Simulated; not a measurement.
# Mn2O6Ca2, r2SCAN: a self-consistent calculation at fixed positions

Program: an electronic-structure code (development build), plane waves with its own PAW datasets. The cell is a known structure type with other elements put in, at an estimated volume. It was generated, and needn't be a real material.

## Input

Lengths are in Å, energies in eV and positions fractional. Keys for the starting density, mixing and convergence are left out.

```yaml
crystal:
  lattice:
    - [3.76837559, 0.0, 0.0]
    - [0.0, 3.76837559, 0.0]
    - [0.0, 0.0, 7.53675118]
  atoms:
    - { symbol: Mn, position: [0.0, 0.0, 0.0], spin: 3.0 }
    - { symbol: Mn, position: [0.0, 0.0, 0.5], spin: -3.0 }
    - { symbol: O, position: [0.5, 0.0, 0.0] }
    - { symbol: O, position: [0.5, 0.0, 0.5] }
    - { symbol: O, position: [0.0, 0.5, 0.0] }
    - { symbol: O, position: [0.0, 0.5, 0.5] }
    - { symbol: O, position: [0.0, 0.0, 0.25] }
    - { symbol: O, position: [0.0, 0.0, 0.75] }
    - { symbol: Ca, position: [0.5, 0.5, 0.25] }
    - { symbol: Ca, position: [0.5, 0.5, 0.75] }
kpoints:
  mp_grid: { grid: [5, 5, 3], shift: [0.0, 0.0, 0.5] }
magnetization:
  spin_polarized: true
scf:
  occupations: { method: fermi_dirac, width: 0.0611 }
hamiltonian:
  pseudopotentials: { kind: paw }
  xc: r2scan
basis:
  ecutwfc: 500
```

## Result

- Free energy: -14872.7507 eV per cell, -1487.2751 eV per atom (its zero depends on the PAW datasets)
- Energy extrapolated to zero smearing: -14872.7456 eV per cell
- Valence electrons: 86
- k-points at the start of the run: 12
- Spin: collinear
- Total spin moment of the cell: about 0.0 μB

Electrons near each atom are the smooth valence density's integral over a sphere (radii in Å: Mn 1.40, O 0.95, Ca 1.40). The spheres may overlap, only waves up to 11 Å⁻¹ are summed, and the values aren't ionic charges. The spin moments are the program's own, from other spheres that don't overlap.

| Atom | Electrons | Spin moment, μB |
|---|---|---|
| Mn 1 | 15.93 | 2.40 |
| Mn 2 | 15.93 | -2.40 |
| O 3 | 5.76 | 0.08 |
| O 4 | 5.76 | -0.08 |
| O 5 | 5.76 | 0.08 |
| O 6 | 5.76 | -0.08 |
| O 7 | 5.76 | 0.00 |
| O 8 | 5.76 | 0.00 |
| Ca 9 | 8.38 | 0.00 |
| Ca 10 | 8.38 | 0.00 |

Long-wave Fourier components of the smooth valence density, as its integral over the cell times exp(-iG·r), in electrons:

| h k l | d, Å | Re | Im |
|---|---|---|---|
| 0 0 2 | 3.768 | 19.7 | 0.00 |
| 0 1 0 | 3.768 | 19.7 | 0.00 |
| 1 0 0 | 3.768 | 19.7 | 0.00 |
| 0 1 2 | 2.665 | 20.5 | 0.00 |
| 0 1 -2 | 2.665 | 20.5 | 0.00 |
| 1 0 2 | 2.665 | 20.5 | 0.00 |
| 1 0 -2 | 2.665 | 20.5 | 0.00 |
| 1 1 0 | 2.665 | 20.5 | 0.00 |
| 1 -1 0 | 2.665 | 20.5 | 0.00 |
| 1 1 2 | 2.176 | -12.3 | 0.00 |
| 1 1 -2 | 2.176 | -12.3 | 0.00 |
| 1 -1 2 | 2.176 | -12.3 | 0.00 |
| 1 -1 -2 | 2.176 | -12.3 | 0.00 |
| 0 0 4 | 1.884 | 37.0 | 0.00 |

This state isn't known to be the ground state.
